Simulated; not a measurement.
# CdZrF6, revPBE with spin-orbit coupling: a self-consistent calculation at fixed positions

Program: an electronic-structure code (development build), plane waves with its own PAW datasets. The cell is a known structure type with other elements put in, then strained and with its atoms displaced. It was generated, and needn't be a real material.

## Input

Lengths are in Å, energies in eV and positions fractional. Keys for the starting density, mixing and convergence are left out.

```yaml
crystal:
  lattice:
    - [-0.038103, 4.367149, 4.201458]
    - [3.96151, 0.097571, 4.065784]
    - [4.142215, 4.41218, -0.083135]
  atoms:
    - { symbol: Cd, position: [0.994337, 0.987342, 0.004866] }
    - { symbol: Zr, position: [0.523009, 0.493983, 0.505539] }
    - { symbol: F, position: [0.761201, 0.259561, 0.250526] }
    - { symbol: F, position: [0.254375, 0.742274, 0.241597] }
    - { symbol: F, position: [0.238718, 0.744876, 0.767995] }
    - { symbol: F, position: [0.769703, 0.248267, 0.748865] }
    - { symbol: F, position: [0.234095, 0.240618, 0.756023] }
    - { symbol: F, position: [0.764007, 0.72973, 0.244135] }
kpoints:
  mp_grid: { grid: [4, 4, 4], shift: [0.5, 0.5, 0.0] }
magnetization:
  noncollinear: true
  spin_orbit: true
scf:
  occupations: { method: fermi_dirac, width: 0.0323 }
hamiltonian:
  pseudopotentials: { kind: paw_fr }
  xc: revpbe
basis:
  ecutwfc: 420
```

## Result

- Free energy: -17318.5550 eV per cell, -2164.8194 eV per atom (its zero depends on the PAW datasets)
- Energy extrapolated to zero smearing: -17318.5550 eV per cell
- Valence electrons: 74
- k-points at the start of the run: 32
- Spin: spinor wavefunctions, with every site's spin moment under 0.01 μB

Electrons near each atom are the smooth valence density's integral over a sphere (radii in Å: Cd 1.40, Zr 1.40, F 0.96). The spheres may overlap, only waves up to 11 Å⁻¹ are summed, and the values aren't ionic charges.

| Atom | Electrons |
|---|---|
| Cd 1 | 19.18 |
| Zr 2 | 9.96 |
| F 3 | 6.76 |
| F 4 | 6.69 |
| F 5 | 6.78 |
| F 6 | 6.73 |
| F 7 | 6.72 |
| F 8 | 6.77 |

Long-wave Fourier components of the smooth valence density, as its integral over the cell times exp(-iG·r), in electrons:

| h k l | d, Å | Re | Im |
|---|---|---|---|
| 0 0 1 | 4.962 | 9.82 | -0.24 |
| 1 0 0 | 4.891 | 11.2 | 1.62 |
| 1 1 1 | 4.822 | 8.98 | 2.52 |
| 0 1 0 | 4.677 | 6.93 | 0.95 |
| 1 0 1 | 4.339 | 36.3 | -1.39 |
| 1 1 0 | 4.170 | 35.7 | -0.99 |
| 0 1 1 | 4.065 | 35.5 | 3.59 |
| 2 1 1 | 3.027 | 8.04 | -0.97 |
| 1 1 2 | 3.019 | 8.21 | 2.06 |
| 1 0 -1 | 2.992 | 8.18 | -1.62 |
| 0 1 -1 | 2.986 | 8.04 | 1.37 |
| 1 -1 0 | 2.917 | 7.80 | -1.56 |
| 1 2 1 | 2.836 | 7.79 | 0.56 |
| 1 0 2 | 2.620 | 6.64 | 0.73 |

This state isn't known to be the ground state.
